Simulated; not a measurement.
# CeN, PBEsol +U: a self-consistent calculation at fixed positions

Program: an electronic-structure code (development build), plane waves with its own PAW datasets. The cell is a known structure type with other elements put in, at an estimated volume. It was generated, and needn't be a real material.

## Input

Lengths are in Å, energies in eV and positions fractional. Keys for the starting density, mixing and convergence are left out.

```yaml
crystal:
  lattice:
    - [0.0, 2.56496872, 2.56496872]
    - [2.56496872, 0.0, 2.56496872]
    - [2.56496872, 2.56496872, 0.0]
  atoms:
    - { symbol: Ce, position: [0.0, 0.0, 0.0], spin: 1.0 }
    - { symbol: "N", position: [0.5, 0.5, 0.5] }
kpoints:
  mp_grid: { grid: [6, 6, 6], shift: [0.0, 0.0, 0.0] }
magnetization:
  spin_polarized: true
scf:
  occupations: { method: gaussian, width: 0.0105 }
hamiltonian:
  pseudopotentials: { kind: paw }
  xc: pbesol
  hubbard:
    projectors: all-electron-ortho-atomic
    sites: [{ species: Ce, l: f, u_eff: 4.15 }]
basis:
  ecutwfc: 420
```

## Result

- Free energy: -6865.1541 eV per cell, -3432.5771 eV per atom (its zero depends on the PAW datasets)
- Energy extrapolated to zero smearing: -6865.1540 eV per cell
- Valence electrons: 17
- k-points at the start of the run: 16
- Spin: collinear
- Total spin moment of the cell: about 1.0 μB

Electrons near each atom are the smooth valence density's integral over a sphere (radii in Å: Ce 1.40, N 1.02). The spheres may overlap, only waves up to 11 Å⁻¹ are summed, and the values aren't ionic charges. The spin moments are the program's own, from other spheres that don't overlap.

| Atom | Electrons | Spin moment, μB |
|---|---|---|
| Ce 1 | 9.41 | 0.88 |
| N 2 | 4.77 | -0.03 |

Eigenvalues of the Hubbard occupation matrices (spin up; spin down):

- Ce 1 4f: 0.01 0.01 0.01 0.02 0.02 0.02 0.91; 0.00 0.01 0.01 0.01 0.02 0.02 0.02

Long-wave Fourier components of the smooth valence density, as its integral over the cell times exp(-iG·r), in electrons:

| h k l | d, Å | Re | Im |
|---|---|---|---|
| 0 0 1 | 2.962 | 1.06 | 0.00 |
| 0 1 0 | 2.962 | 1.06 | 0.00 |
| 1 0 0 | 2.962 | 1.06 | 0.00 |
| 1 1 1 | 2.962 | 1.06 | 0.00 |
| 0 1 1 | 2.565 | 6.40 | 0.00 |
| 1 0 1 | 2.565 | 6.40 | 0.00 |
| 1 1 0 | 2.565 | 6.40 | 0.00 |
| 0 1 -1 | 1.814 | 2.51 | 0.00 |
| 1 0 -1 | 1.814 | 2.51 | 0.00 |
| 1 1 2 | 1.814 | 2.51 | 0.00 |
| 1 -1 0 | 1.814 | 2.51 | 0.00 |
| 1 2 1 | 1.814 | 2.51 | 0.00 |
| 2 1 1 | 1.814 | 2.51 | 0.00 |
| 0 1 2 | 1.547 | -1.07 | 0.00 |

This state isn't known to be the ground state. An open f shell has many self-consistent states, and a run often ends in a higher one.
